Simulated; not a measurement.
# MnCl2, PBE0: a self-consistent calculation at fixed positions

Program: an electronic-structure code (development build), plane waves with its own PAW datasets. The cell is strained, with displaced atoms. It was generated, and needn't be a real material.

## Input

Lengths are in Å, energies in eV and positions fractional. Keys for the starting density, mixing and convergence are left out.

```yaml
crystal:
  lattice:
    - [3.671565, 0.048933, -0.007785]
    - [-1.793405, 3.269215, 0.007663]
    - [-0.040551, -2.188906, 6.123469]
  atoms:
    - { symbol: Mn, position: [0.007277, 0.02112, 0.003327], spin: 4.5 }
    - { symbol: Cl, position: [0.317218, 0.554692, 0.770063], spin: 0.0 }
    - { symbol: Cl, position: [0.7654, 0.492905, 0.257375], spin: 0.0 }
kpoints:
  mp_grid: { grid: [3, 4, 2], shift: [0, 0, 0] }
magnetization:
  spin_polarized: true
scf:
  occupations: { method: fermi_dirac }
hamiltonian:
  pseudopotentials: { kind: paw }
  xc: pbe0
basis:
  ecutwfc: 420
```

## Result

The hybrid ran on the mesh above. Its free energy and density were then corrected to a 6×6×3 mesh, by adding the change that a PBE run showed between the two meshes.

- Free energy: -6063.5051 eV per cell, -2021.1684 eV per atom (its zero depends on the PAW datasets)
- Valence electrons: 29
- k-points at the start of the run: 14
- Spin: collinear
- Total spin moment of the cell: about 5.0 μB

Electrons near each atom are the smooth valence density's integral over a sphere (radii in Å: Mn 1.40, Cl 1.28). The spheres may overlap, only waves up to 11 Å⁻¹ are summed, and the values aren't ionic charges. The spin moments are the program's own, from other spheres that don't overlap.

| Atom | Electrons | Spin moment, μB |
|---|---|---|
| Mn 1 | 13.72 | 4.47 |
| Cl 2 | 6.25 | 0.07 |
| Cl 3 | 6.23 | 0.07 |

Long-wave Fourier components of the smooth valence density, as the integral over the cell of the density times exp(-iG·r), in electrons:

| h k l | d, Å | Re | Im |
|---|---|---|---|
| 0 0 1 | 6.126 | 13.7 | -0.35 |
| 0 1 -1 | 3.240 | 11.8 | -1.27 |
| 1 0 0 | 3.192 | 9.36 | -0.15 |
| 1 -1 0 | 3.127 | 10.2 | 0.95 |
| 0 1 0 | 3.102 | 3.23 | -0.31 |
| 0 0 2 | 3.063 | 3.33 | 0.81 |
| 1 0 -1 | 3.060 | 3.29 | 1.01 |
| 1 -1 1 | 2.993 | 3.37 | 2.07 |
| 0 1 -2 | 2.673 | 15.4 | -0.75 |
| 1 0 1 | 2.646 | 14.8 | -2.52 |
| 1 -1 -1 | 2.616 | 15.0 | 0.88 |
| 0 1 1 | 2.455 | 7.70 | -1.09 |
| 1 0 -2 | 2.435 | 9.29 | -0.05 |
| 1 -1 2 | 2.395 | 8.57 | 0.51 |

This state isn't known to be the ground state. The atoms' spin moments are those before the correction to the finer mesh.
